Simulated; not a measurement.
# Au6Tl2Bi2, a composed functional: a self-consistent calculation at fixed positions

Program: an electronic-structure code (development build), plane waves with its own PAW datasets. The cell is a known structure type with other elements put in, at an estimated volume. It was generated, and needn't be a real material.

## Input

Lengths are in Å, energies in eV and positions fractional. Keys for the starting density, mixing and convergence are left out.

```yaml
crystal:
  lattice:
    - [3.953041, 0.0, 0.0]
    - [1.97652, -6.361191, 0.0]
    - [0.0, 0.0, -10.134315]
  atoms:
    - { symbol: Au, position: [0.9224, 0.1552, 0.75] }
    - { symbol: Au, position: [0.0776, 0.8448, 0.25] }
    - { symbol: Tl, position: [0.2489, 0.5022, 0.75] }
    - { symbol: Tl, position: [0.7511, 0.4978, 0.25] }
    - { symbol: Au, position: [0.6436, 0.7128, 0.9435] }
    - { symbol: Au, position: [0.3564, 0.2872, 0.4435] }
    - { symbol: Au, position: [0.3564, 0.2872, 0.0565] }
    - { symbol: Au, position: [0.6436, 0.7128, 0.5565] }
    - { symbol: Bi, position: [0.0, 0.0, 0.0] }
    - { symbol: Bi, position: [0.0, 0.0, 0.5] }
kpoints:
  mp_grid: { grid: [5, 3, 2], shift: [0.0, 0.0, 0.5] }
magnetization:
  spin_polarized: false
scf:
  occupations: { method: fermi_dirac }
  lower_state_search: "off"
hamiltonian:
  pseudopotentials: { kind: paw }
  xc: { exchange: r2scan, correlation: pbe }
basis:
  ecutwfc: 500
```

## Result

- Free energy: -126699.5553 eV per cell, -12669.9555 eV per atom (its zero depends on the PAW datasets)
- Energy extrapolated to zero smearing: -126699.5105 eV per cell
- Valence electrons: 170
- k-points at the start of the run: 8
- Spin: not polarised

Electrons near each atom are the smooth valence density's integral over a sphere (radii in Å: Au 1.40, Tl 1.40, Bi 1.40). The spheres may overlap, only waves up to 11 Å⁻¹ are summed, and the values aren't ionic charges.

| Atom | Electrons |
|---|---|
| Au 1 | 17.85 |
| Au 2 | 17.85 |
| Tl 3 | 11.21 |
| Tl 4 | 11.21 |
| Au 5 | 17.82 |
| Au 6 | 17.82 |
| Au 7 | 17.82 |
| Au 8 | 17.82 |
| Bi 9 | 12.95 |
| Bi 10 | 12.95 |

Long-wave Fourier components of the smooth valence density, as its integral over the cell times exp(-iG·r), in electrons:

| h k l | d, Å | Re | Im |
|---|---|---|---|
| 0 1 0 | 6.361 | 6.63 | 0.00 |
| 0 1 1 | 5.388 | 4.59 | 0.00 |
| 0 1 -1 | 5.388 | -4.59 | 0.00 |
| 0 0 2 | 5.067 | 19.3 | 0.00 |
| 0 1 2 | 3.963 | 11.6 | 0.00 |
| 0 1 -2 | 3.963 | 11.6 | 0.00 |
| 1 0 0 | 3.775 | 9.49 | 0.00 |
| 1 1 0 | 3.775 | 9.50 | 0.00 |
| 1 0 1 | 3.538 | -10.9 | 0.00 |
| 1 0 -1 | 3.538 | 10.9 | 0.00 |
| 1 1 1 | 3.538 | 10.9 | 0.00 |
| 1 1 -1 | 3.538 | -10.9 | 0.00 |
| 0 2 0 | 3.181 | -21.9 | 0.00 |
| 0 2 1 | 3.035 | 29.8 | 0.00 |

This state isn't known to be the ground state.
